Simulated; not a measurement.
# CdNi3N, a composed functional: a self-consistent calculation at fixed positions

Program: an electronic-structure code (development build), plane waves with its own PAW datasets. The cell matches entry 1563188 of the Crystallography Open Database, at 0.978 times its volume per atom.

## Input

Lengths are in Å, energies in eV and positions fractional. Keys for the starting density, mixing and convergence are left out.

```yaml
crystal:
  lattice:
    - [3.820445, 0.0, 0.0]
    - [0.0, 3.820445, 0.0]
    - [0.0, 0.0, 3.820445]
  atoms:
    - { symbol: Cd, position: [0.0, 0.0, 0.0] }
    - { symbol: Ni, position: [0.0, 0.5, 0.5], spin: 2.0 }
    - { symbol: Ni, position: [0.5, 0.0, 0.5], spin: 2.0 }
    - { symbol: Ni, position: [0.5, 0.5, 0.0], spin: 2.0 }
    - { symbol: "N", position: [0.5, 0.5, 0.5] }
kpoints:
  mp_grid: { grid: [5, 5, 5], shift: [0, 0, 0] }
magnetization:
  spin_polarized: true
scf:
  occupations: { method: fermi_dirac }
hamiltonian:
  pseudopotentials: { kind: paw }
  xc:
    exchange: pbe
    correlation: pbe
    exx: [{ coeff: 0.293, omega: 0.564 }, { coeff: 0.094 }]
basis:
  ecutwfc: 420
```

## Result

- Free energy: -26155.3425 eV per cell, -5231.0685 eV per atom (its zero depends on the PAW datasets)
- Energy extrapolated to zero smearing: -26155.3301 eV per cell
- Valence electrons: 79
- k-points at the start of the run: 10
- Spin: collinear
- Total spin moment of the cell: about 1.2 μB

Electrons near each atom are the smooth valence density's integral over a sphere (radii in Å: Cd 1.40, Ni 1.38, N 1.02). The spheres may overlap, only waves up to 11 Å⁻¹ are summed, and the values aren't ionic charges. The spin moments are the program's own, from other spheres that don't overlap.

| Atom | Electrons | Spin moment, μB |
|---|---|---|
| Cd 1 | 19.09 | -0.04 |
| Ni 2 | 18.24 | 0.49 |
| Ni 3 | 18.24 | 0.49 |
| Ni 4 | 18.24 | 0.49 |
| N 5 | 5.16 | -0.21 |

Long-wave Fourier components of the smooth valence density, as its integral over the cell times exp(-iG·r), in electrons:

| h k l | d, Å | Re | Im |
|---|---|---|---|
| 0 0 1 | 3.820 | -3.48 | 0.00 |
| 0 1 0 | 3.820 | -3.48 | 0.00 |
| 1 0 0 | 3.820 | -3.48 | 0.00 |
| 0 1 1 | 2.701 | 2.54 | 0.00 |
| 0 1 -1 | 2.701 | 2.54 | 0.00 |
| 1 0 1 | 2.701 | 2.54 | 0.00 |
| 1 0 -1 | 2.701 | 2.54 | 0.00 |
| 1 1 0 | 2.701 | 2.54 | 0.00 |
| 1 -1 0 | 2.701 | 2.54 | 0.00 |
| 1 1 1 | 2.206 | 42.0 | 0.00 |
| 1 1 -1 | 2.206 | 42.0 | 0.00 |
| 1 -1 1 | 2.206 | 42.0 | 0.00 |
| 1 -1 -1 | 2.206 | 42.0 | 0.00 |
| 0 0 2 | 1.910 | 41.0 | 0.00 |

This state isn't known to be the ground state.
